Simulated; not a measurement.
# CCe3Sn, PBEsol: a self-consistent calculation at fixed positions

Program: an electronic-structure code (development build), plane waves with its own PAW datasets. The cell is a slab in vacuum. It was generated, and needn't be a real material.

## Input

Lengths are in Å, energies in eV and positions fractional. Keys for the starting density, mixing and convergence are left out.

```yaml
crystal:
  lattice:
    - [7.575754, 0.0, 0.0]
    - [3.498023, -6.094056, 0.0]
    - [0.0, 0.0, 19.05247112]
  atoms:
    - { symbol: C, position: [0.746093, 0.787053, 0.55386365] }
    - { symbol: Ce, position: [0.608791, 0.581958, 0.44613635] }
    - { symbol: Ce, position: [0.074774, 0.598333, 0.44848509] }
    - { symbol: Ce, position: [0.612946, 0.049676, 0.46275638] }
    - { symbol: Sn, position: [0.104151, 0.069327, 0.459255] }
kpoints:
  mp_grid: { grid: [3, 3, 1], shift: [0.0, 0.0, 0.0] }
magnetization:
  spin_polarized: false
scf:
  occupations: { method: gaussian, width: 0.011 }
  lower_state_search: "off"
hamiltonian:
  pseudopotentials: { kind: paw }
  xc: pbesol
efield:
  axis: 3
  dipole_correction: true
  amplitude: 0.051
basis:
  ecutwfc: 420
```

## Result

- Free energy: -25642.1845 eV per cell, -5128.4369 eV per atom (its zero depends on the PAW datasets)
- Energy extrapolated to zero smearing: -25642.1835 eV per cell
- Valence electrons: 54
- k-points at the start of the run: 5
- Spin: not polarised

Electrons near each atom are the smooth valence density's integral over a sphere (radii in Å: C 1.06, Ce 1.40, Sn 1.40). The spheres may overlap, only waves up to 11 Å⁻¹ are summed, and the values aren't ionic charges.

| Atom | Electrons |
|---|---|
| C 1 | 3.22 |
| Ce 2 | 9.26 |
| Ce 3 | 9.25 |
| Ce 4 | 9.39 |
| Sn 5 | 12.11 |

Long-wave Fourier components of the smooth valence density, as the integral over the cell of the density times exp(-iG·r), in electrons:

| h k l | d, Å | Re | Im |
|---|---|---|---|
| 0 0 1 | 19.052 | -50.4 | -12.3 |
| 0 0 2 | 9.526 | 40.9 | 21.9 |
| 1 0 0 | 6.570 | 3.76 | 4.18 |
| 0 0 3 | 6.351 | -28.1 | -27.2 |
| 1 1 0 | 6.296 | -3.87 | -2.70 |
| 1 0 1 | 6.211 | -4.72 | -4.93 |
| 1 0 -1 | 6.211 | -2.45 | -2.67 |
| 0 1 0 | 6.094 | 5.43 | 5.54 |
| 1 1 1 | 5.978 | 2.13 | 1.26 |
| 1 1 -1 | 5.978 | 5.02 | 3.81 |
| 0 1 1 | 5.804 | -5.55 | -4.61 |
| 0 1 -1 | 5.804 | -5.47 | -5.27 |
| 1 0 2 | 5.409 | 5.22 | 4.90 |
| 1 0 -2 | 5.409 | 0.96 | 0.69 |

This state isn't known to be the ground state. Spin polarisation was switched off, and a magnetic state may lie much lower.
